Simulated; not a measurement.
# Ni4CeCd, PBE: a self-consistent calculation at fixed positions

Program: an electronic-structure code (development build), plane waves with its own PAW datasets. The cell is strained, with displaced atoms. It was generated, and needn't be a real material.

## Input

Lengths are in Å, energies in eV and positions fractional. Keys for the starting density, mixing and convergence are left out.

```yaml
crystal:
  lattice:
    - [0.01992, 3.571222, 3.53024]
    - [3.566496, 0.004777, 3.545383]
    - [3.562655, 3.582523, 0.008618]
  atoms:
    - { symbol: Ni, position: [0.624183, 0.625781, 0.571051] }
    - { symbol: Ni, position: [0.143503, 0.634962, 0.607454] }
    - { symbol: Ni, position: [0.6113, 0.659459, 0.061317] }
    - { symbol: Ni, position: [0.592237, 0.126512, 0.64388] }
    - { symbol: Ce, position: [0.259206, 0.237871, 0.263995] }
    - { symbol: Cd, position: [0.976272, 0.99636, 0.04768] }
kpoints:
  mp_grid: { grid: [5, 5, 5], shift: [0.5, 0.0, 0.0] }
magnetization:
  spin_polarized: false
scf:
  occupations: { method: fermi_dirac }
  lower_state_search: "off"
hamiltonian:
  pseudopotentials: { kind: paw }
  xc: pbe
basis:
  ecutwfc: 420
```

## Result

- Free energy: -38190.4508 eV per cell, -6365.0751 eV per atom (its zero depends on the PAW datasets)
- Energy extrapolated to zero smearing: -38190.3648 eV per cell
- Valence electrons: 104
- k-points at the start of the run: 63
- Spin: not polarised

Electrons near each atom are the smooth valence density's integral over a sphere (radii in Å: Ni 1.38, Ce 1.40, Cd 1.40). The spheres may overlap, only waves up to 11 Å⁻¹ are summed, and the values aren't ionic charges.

| Atom | Electrons |
|---|---|
| Ni 1 | 17.82 |
| Ni 2 | 17.78 |
| Ni 3 | 17.81 |
| Ni 4 | 17.84 |
| Ce 5 | 9.47 |
| Cd 6 | 18.93 |

Long-wave Fourier components of the smooth valence density, as its integral over the cell times exp(-iG·r), in electrons:

| h k l | d, Å | Re | Im |
|---|---|---|---|
| 1 1 1 | 4.117 | -6.26 | -16.4 |
| 0 1 0 | 4.109 | -2.05 | 17.8 |
| 0 0 1 | 4.103 | -6.54 | 10.9 |
| 1 0 0 | 4.086 | -10.7 | 12.5 |
| 1 0 1 | 3.575 | 8.37 | -2.14 |
| 0 1 1 | 3.554 | 13.2 | -3.54 |
| 1 1 0 | 3.533 | 6.64 | 2.04 |
| 1 1 2 | 2.526 | 19.2 | -20.8 |
| 0 1 -1 | 2.515 | 15.6 | 3.74 |
| 1 -1 0 | 2.515 | 14.5 | 2.89 |
| 1 2 1 | 2.514 | 15.3 | -7.06 |
| 2 1 1 | 2.511 | 14.4 | 5.71 |
| 1 0 -1 | 2.498 | 13.2 | 11.6 |
| 2 1 2 | 2.155 | 29.6 | -8.10 |

This state isn't known to be the ground state.
